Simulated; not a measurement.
# P2Rh4, PBE: a self-consistent calculation at fixed positions

Program: an electronic-structure code (development build), plane waves with its own PAW datasets. The cell is strained, with displaced atoms. It was generated, and needn't be a real material.

## Input

Lengths are in Å, energies in eV and positions fractional. Keys for the starting density, mixing and convergence are left out.

```yaml
crystal:
  lattice:
    - [-2.791858, 0.018352, 2.778833]
    - [2.789712, 0.009279, 2.776686]
    - [-0.009073, 5.606047, 0.027631]
  atoms:
    - { symbol: P, position: [0.001432, 0.002691, 0.000229] }
    - { symbol: P, position: [0.478042, 0.494894, 0.507335] }
    - { symbol: Rh, position: [0.979097, 0.503659, 0.233227] }
    - { symbol: Rh, position: [0.49449, 0.987924, 0.761894] }
    - { symbol: Rh, position: [0.999917, 0.488803, 0.746305] }
    - { symbol: Rh, position: [0.488518, 0.004648, 0.263104] }
kpoints:
  mp_grid: { grid: [5, 5, 3], shift: [0.0, 0.0, 0.0] }
magnetization:
  spin_polarized: false
scf:
  occupations: { method: fermi_dirac }
  lower_state_search: "off"
hamiltonian:
  pseudopotentials: { kind: paw }
  xc: pbe
basis:
  ecutwfc: 420
```

## Result

- Free energy: -27127.4447 eV per cell, -4521.2408 eV per atom (its zero depends on the PAW datasets)
- Energy extrapolated to zero smearing: -27127.4019 eV per cell
- Valence electrons: 78
- k-points at the start of the run: 38
- Spin: not polarised

Electrons near each atom are the smooth valence density's integral over a sphere (radii in Å: P 1.39, Rh 1.40). The spheres may overlap, only waves up to 11 Å⁻¹ are summed, and the values aren't ionic charges.

| Atom | Electrons |
|---|---|
| P 1 | 5.38 |
| P 2 | 5.29 |
| Rh 3 | 16.51 |
| Rh 4 | 16.54 |
| Rh 5 | 16.56 |
| Rh 6 | 16.50 |

Long-wave Fourier components of the smooth valence density, as the integral over the cell of the density times exp(-iG·r), in electrons:

| h k l | d, Å | Re | Im |
|---|---|---|---|
| 0 0 1 | 5.606 | 1.10 | 0.24 |
| 1 0 0 | 3.939 | -0.04 | -0.10 |
| 0 1 0 | 3.936 | 0.00 | -0.15 |
| 1 0 1 | 3.237 | 6.07 | 0.49 |
| 0 1 1 | 3.228 | 2.82 | 0.02 |
| 0 1 -1 | 3.214 | 3.05 | 0.32 |
| 1 0 -1 | 3.209 | 3.85 | 0.41 |
| 0 0 2 | 2.803 | -36.9 | 0.42 |
| 1 -1 0 | 2.791 | -37.0 | -1.27 |
| 1 1 0 | 2.778 | -36.9 | -3.11 |
| 1 -1 1 | 2.502 | -3.95 | -0.29 |
| 1 1 1 | 2.499 | -0.38 | -0.33 |
| 1 -1 -1 | 2.495 | 2.63 | -0.03 |
| 1 1 -1 | 2.479 | -0.90 | -0.33 |

This state isn't known to be the ground state.
